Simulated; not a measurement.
# Ni2S4As2Ge2, a composed functional: a self-consistent calculation at fixed positions

Program: an electronic-structure code (development build), plane waves with its own PAW datasets. The cell is a stack of two films. It was generated, and needn't be a real material.

## Input

Lengths are in Å, energies in eV and positions fractional. Keys for the starting density, mixing and convergence are left out.

```yaml
crystal:
  lattice:
    - [3.730054, 0.002951, -0.002251]
    - [-0.004225, -5.230149, 0.03945]
    - [-0.006005, -0.073507, 9.875533]
  atoms:
    - { symbol: Ni, position: [0.589903, 0.645265, 0.300917] }
    - { symbol: Ni, position: [0.100763, 0.134497, 0.06004] }
    - { symbol: S, position: [0.593657, 0.941069, 0.454238] }
    - { symbol: S, position: [0.101614, 0.417737, 0.402499] }
    - { symbol: S, position: [0.591619, 0.318278, 0.149226] }
    - { symbol: S, position: [0.072754, 0.799812, 0.205539] }
    - { symbol: As, position: [0.074147, 0.675895, 0.701309] }
    - { symbol: As, position: [0.50107, 0.170701, 0.891788] }
    - { symbol: Ge, position: [0.128383, 0.171184, 0.66756] }
    - { symbol: Ge, position: [0.60682, 0.668867, 0.864992] }
kpoints:
  mp_grid: { grid: [5, 4, 2], shift: [0.0, 0.5, 0.0] }
magnetization:
  spin_polarized: false
scf:
  occupations: { method: fermi_dirac, width: 0.12 }
  lower_state_search: "off"
hamiltonian:
  pseudopotentials: { kind: paw }
  xc: { exchange: { pbe: 0.23, b88: 0.77 }, correlation: lyp }
basis:
  ecutwfc: 420
```

## Result

- Free energy: -33648.0641 eV per cell, -3364.8064 eV per atom (its zero depends on the PAW datasets)
- Energy extrapolated to zero smearing: -33647.8871 eV per cell
- Valence electrons: 118
- k-points at the start of the run: 20
- Spin: not polarised

Electrons near each atom are the smooth valence density's integral over a sphere (radii in Å: Ni 1.38, S 1.32, As 1.40, Ge 1.40). The spheres may overlap, only waves up to 11 Å⁻¹ are summed, and the values aren't ionic charges.

| Atom | Electrons |
|---|---|
| Ni 1 | 18.08 |
| Ni 2 | 17.89 |
| S 3 | 5.11 |
| S 4 | 5.09 |
| S 5 | 5.32 |
| S 6 | 5.36 |
| As 7 | 14.10 |
| As 8 | 14.18 |
| Ge 9 | 12.69 |
| Ge 10 | 12.95 |

Long-wave Fourier components of the smooth valence density, as its integral over the cell times exp(-iG·r), in electrons:

| h k l | d, Å | Re | Im |
|---|---|---|---|
| 0 0 1 | 9.875 | 14.7 | 6.71 |
| 0 1 0 | 5.230 | 0.90 | 0.44 |
| 0 0 2 | 4.937 | -16.2 | 5.31 |
| 0 1 1 | 4.651 | 16.0 | -10.5 |
| 0 1 -1 | 4.593 | 6.11 | -21.1 |
| 1 0 0 | 3.730 | -2.61 | -6.77 |
| 0 1 2 | 3.617 | 2.26 | -38.7 |
| 0 1 -2 | 3.564 | 35.0 | -11.6 |
| 1 0 -1 | 3.491 | -16.0 | -8.93 |
| 1 0 1 | 3.488 | 3.86 | 8.13 |
| 0 0 3 | 3.292 | 16.6 | -0.40 |
| 1 -1 0 | 3.039 | 28.1 | -1.80 |
| 1 1 0 | 3.034 | -7.89 | -22.8 |
| 1 0 -2 | 2.978 | 25.8 | 36.8 |

This state isn't known to be the ground state.
